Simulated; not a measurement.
# ErIr3O8, PBE: a self-consistent calculation at fixed positions

Program: an electronic-structure code (development build), plane waves with its own PAW datasets. The cell is a crystal's, with a point defect. It was generated, and needn't be a real material.

## Input

Lengths are in Å, energies in eV and positions fractional. Keys for the starting density, mixing and convergence are left out.

```yaml
crystal:
  lattice:
    - [-0.006112, 0.011321, 3.119132]
    - [4.950841, -4.861829, 1.531756]
    - [4.815115, 4.719992, -1.551255]
  atoms:
    - { symbol: Er, position: [0.5062, 0.014103, 0.00408] }
    - { symbol: Ir, position: [0.21613, 0.19863, 0.503536] }
    - { symbol: Ir, position: [0.795799, 0.803561, 0.480544] }
    - { symbol: Ir, position: [0.68476, 0.510379, 0.811633] }
    - { symbol: O, position: [0.516401, 0.305679, 0.370929] }
    - { symbol: O, position: [0.82535, 0.611008, 0.312344] }
    - { symbol: O, position: [0.447725, 0.730134, 0.612421] }
    - { symbol: O, position: [0.162655, 0.38236, 0.687649] }
    - { symbol: O, position: [0.841983, 0.054448, 0.615169] }
    - { symbol: O, position: [0.894406, 0.337272, 0.050109] }
    - { symbol: O, position: [0.199626, 0.952246, 0.347032] }
    - { symbol: O, position: [0.136457, 0.647429, 0.945741] }
kpoints:
  mp_grid: { grid: [6, 3, 3], shift: [0.5, 0.5, 0.0] }
magnetization:
  spin_polarized: false
scf:
  occupations: { method: methfessel_paxton, width: 0.148 }
  lower_state_search: "off"
hamiltonian:
  pseudopotentials: { kind: paw }
  xc: pbe
total_charge: 2
basis:
  ecutwfc: 420
```

## Result

- Free energy: -52442.4310 eV per cell, -4370.2026 eV per atom (its zero depends on the PAW datasets)
- Energy extrapolated to zero smearing: -52442.4159 eV per cell
- Valence electrons: 119
- k-points at the start of the run: 27
- Spin: not polarised

Electrons near each atom are the smooth valence density's integral over a sphere (radii in Å: Er 1.40, Ir 1.40, O 0.95). The spheres may overlap, only waves up to 11 Å⁻¹ are summed, and the values aren't ionic charges.

| Atom | Electrons |
|---|---|
| Er 1 | 19.65 |
| Ir 2 | 17.02 |
| Ir 3 | 17.15 |
| Ir 4 | 16.27 |
| O 5 | 5.65 |
| O 6 | 5.48 |
| O 7 | 5.91 |
| O 8 | 5.84 |
| O 9 | 5.76 |
| O 10 | 5.38 |
| O 11 | 5.70 |
| O 12 | 5.51 |

Long-wave Fourier components of the smooth valence density, as its integral over the cell times exp(-iG·r), in electrons:

| h k l | d, Å | Re | Im |
|---|---|---|---|
| 0 1 0 | 6.944 | 7.46 | -1.31 |
| 0 0 1 | 6.743 | -13.5 | 10.5 |
| 0 1 1 | 4.881 | -3.27 | -14.7 |
| 0 1 -1 | 4.795 | -3.26 | 11.6 |
| 0 2 0 | 3.472 | 6.19 | -2.73 |
| 0 0 2 | 3.372 | 29.1 | 8.69 |
| 0 2 1 | 3.110 | 34.7 | 4.31 |
| 0 2 -1 | 3.065 | 27.7 | -12.2 |
| 0 1 2 | 3.055 | 21.8 | -10.5 |
| 0 1 -2 | 3.012 | 33.4 | 6.32 |
| 1 0 -1 | 2.974 | -10.1 | 6.24 |
| 1 0 0 | 2.973 | -7.63 | 7.25 |
| 1 1 0 | 2.968 | -23.9 | -7.89 |
| 1 1 -1 | 2.960 | -3.85 | -5.96 |

This state isn't known to be the ground state.
